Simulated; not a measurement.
# Sr2GaTaO6, r2SCAN: a self-consistent calculation at fixed positions

Program: an electronic-structure code (development build), plane waves with its own PAW datasets. The cell is strained, with displaced atoms. It was generated, and needn't be a real material.

## Input

Lengths are in Å, energies in eV and positions fractional. Keys for the starting density, mixing and convergence are left out.

```yaml
crystal:
  lattice:
    - [-0.009198, 5.623212, -0.002663]
    - [5.535841, -0.009198, -0.001925]
    - [2.764685, 2.808892, -4.055418]
  atoms:
    - { symbol: Sr, position: [0.723248, 0.24207, 0.50752] }
    - { symbol: Sr, position: [0.280803, 0.78099, 0.491397] }
    - { symbol: Ga, position: [0.003025, 0.998368, 0.012056] }
    - { symbol: Ta, position: [0.496117, 0.519963, 0.986534] }
    - { symbol: O, position: [0.243234, 0.241007, 0.504027] }
    - { symbol: O, position: [0.764672, 0.735089, 0.484636] }
    - { symbol: O, position: [0.231297, 0.300494, 0.986947] }
    - { symbol: O, position: [0.273464, 0.760819, 0.990115] }
    - { symbol: O, position: [0.787184, 0.76053, 0.999175] }
    - { symbol: O, position: [0.723669, 0.235129, 0.98435] }
kpoints:
  mp_grid: { grid: [4, 4, 5], shift: [0.0, 0.5, 0.0] }
magnetization:
  spin_polarized: false
scf:
  occupations: { method: fermi_dirac, width: 0.0132 }
  lower_state_search: "off"
hamiltonian:
  pseudopotentials: { kind: paw }
  xc: r2scan
basis:
  ecutwfc: 500
```

## Result

- Free energy: -24269.9629 eV per cell, -2426.9963 eV per atom (its zero depends on the PAW datasets)
- Energy extrapolated to zero smearing: -24269.9629 eV per cell
- Valence electrons: 82
- k-points at the start of the run: 40
- Spin: not polarised

Electrons near each atom are the smooth valence density's integral over a sphere (radii in Å: Sr 1.40, Ga 1.40, Ta 1.40, O 0.95). The spheres may overlap, only waves up to 11 Å⁻¹ are summed, and the values aren't ionic charges.

| Atom | Electrons |
|---|---|
| Sr 1 | 8.02 |
| Sr 2 | 8.04 |
| Ga 3 | 12.95 |
| Ta 4 | 11.91 |
| O 5 | 5.74 |
| O 6 | 5.78 |
| O 7 | 5.81 |
| O 8 | 5.87 |
| O 9 | 5.77 |
| O 10 | 5.76 |

Long-wave Fourier components of the smooth valence density, as its integral over the cell times exp(-iG·r), in electrons:

| h k l | d, Å | Re | Im |
|---|---|---|---|
| 1 0 1 | 4.622 | 3.65 | -2.06 |
| 1 0 0 | 4.618 | 0.00 | -0.45 |
| 0 1 1 | 4.573 | 1.54 | 0.07 |
| 0 1 0 | 4.570 | 2.58 | 1.32 |
| 0 0 1 | 4.053 | 16.6 | 0.83 |
| 1 -1 0 | 3.951 | 16.0 | 0.53 |
| 1 1 1 | 3.938 | 16.8 | 4.07 |
| 1 -1 1 | 2.830 | 13.7 | 2.37 |
| 1 -1 -1 | 2.829 | 14.3 | 3.98 |
| 1 1 2 | 2.826 | 14.0 | 0.25 |
| 1 1 0 | 2.823 | 14.1 | 0.56 |
| 2 0 1 | 2.812 | 15.1 | -0.70 |
| 0 2 1 | 2.768 | 14.5 | 0.91 |
| 1 0 2 | 2.436 | 2.59 | -2.56 |

This state isn't known to be the ground state.
